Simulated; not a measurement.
# Os4, a composed functional: a self-consistent calculation at fixed positions

Program: an electronic-structure code (development build), plane waves with its own PAW datasets. The cell is strained, with displaced atoms. It was generated, and needn't be a real material.

## Input

Lengths are in Å, energies in eV and positions fractional. Keys for the starting density, mixing and convergence are left out.

```yaml
crystal:
  lattice:
    - [4.16975, 2.421092, -0.096183]
    - [-1.361313, 2.371549, 0.019301]
    - [-0.091176, -0.017449, 4.455461]
  atoms:
    - { symbol: Os, position: [0.162442, 0.513619, 0.252838] }
    - { symbol: Os, position: [0.671072, 0.013268, 0.252401] }
    - { symbol: Os, position: [0.338437, 0.012532, 0.761108] }
    - { symbol: Os, position: [0.830152, 0.499929, 0.746812] }
kpoints:
  mp_grid: { grid: [2, 4, 3], shift: [0, 0, 0] }
magnetization:
  spin_polarized: false
scf:
  occupations: { method: cold, width: 0.0387 }
hamiltonian:
  pseudopotentials: { kind: paw }
  xc:
    exchange: hjs_pbesol
    correlation: pbesol
    exx: { coeff: 0.333, omega: 0.247 }
basis:
  ecutwfc: 420
```

## Result

The hybrid ran on the mesh above. Its free energy and density were then corrected to a 4×7×4 mesh, by adding the change that a PBEsol run showed between the two meshes.

- Free energy: -45193.8411 eV per cell, -11298.4603 eV per atom (its zero depends on the PAW datasets)
- Valence electrons: 64
- k-points at the start of the run: 14
- Spin: not polarised

Electrons near each atom are the smooth valence density's integral over a sphere (radii in Å: Os 1.40). The spheres may overlap, only waves up to 11 Å⁻¹ are summed, and the values aren't ionic charges.

| Atom | Electrons |
|---|---|
| Os 1 | 15.01 |
| Os 2 | 15.05 |
| Os 3 | 15.01 |
| Os 4 | 15.04 |

Long-wave Fourier components of the smooth valence density, as its integral over the cell times exp(-iG·r), in electrons:

| h k l | d, Å | Re | Im |
|---|---|---|---|
| 1 0 0 | 4.819 | 0.03 | 0.68 |
| 0 0 1 | 4.452 | 0.21 | -0.03 |
| 1 0 -1 | 3.337 | -0.48 | 0.15 |
| 1 0 1 | 3.207 | -0.48 | -1.62 |
| 0 1 0 | 2.734 | -0.02 | -0.63 |
| 2 0 0 | 2.409 | -13.5 | 0.09 |
| 1 1 0 | 2.384 | -12.9 | 0.87 |
| 1 -1 0 | 2.373 | -13.9 | -0.82 |
| 0 1 1 | 2.345 | 1.15 | -0.08 |
| 0 1 -1 | 2.316 | 0.07 | 0.01 |
| 0 0 2 | 2.226 | -24.1 | 1.00 |
| 2 0 -1 | 2.155 | 19.9 | 0.29 |
| 1 -1 -1 | 2.122 | -19.0 | -1.52 |
| 1 1 -1 | 2.108 | -19.4 | 0.86 |

This state isn't known to be the ground state.
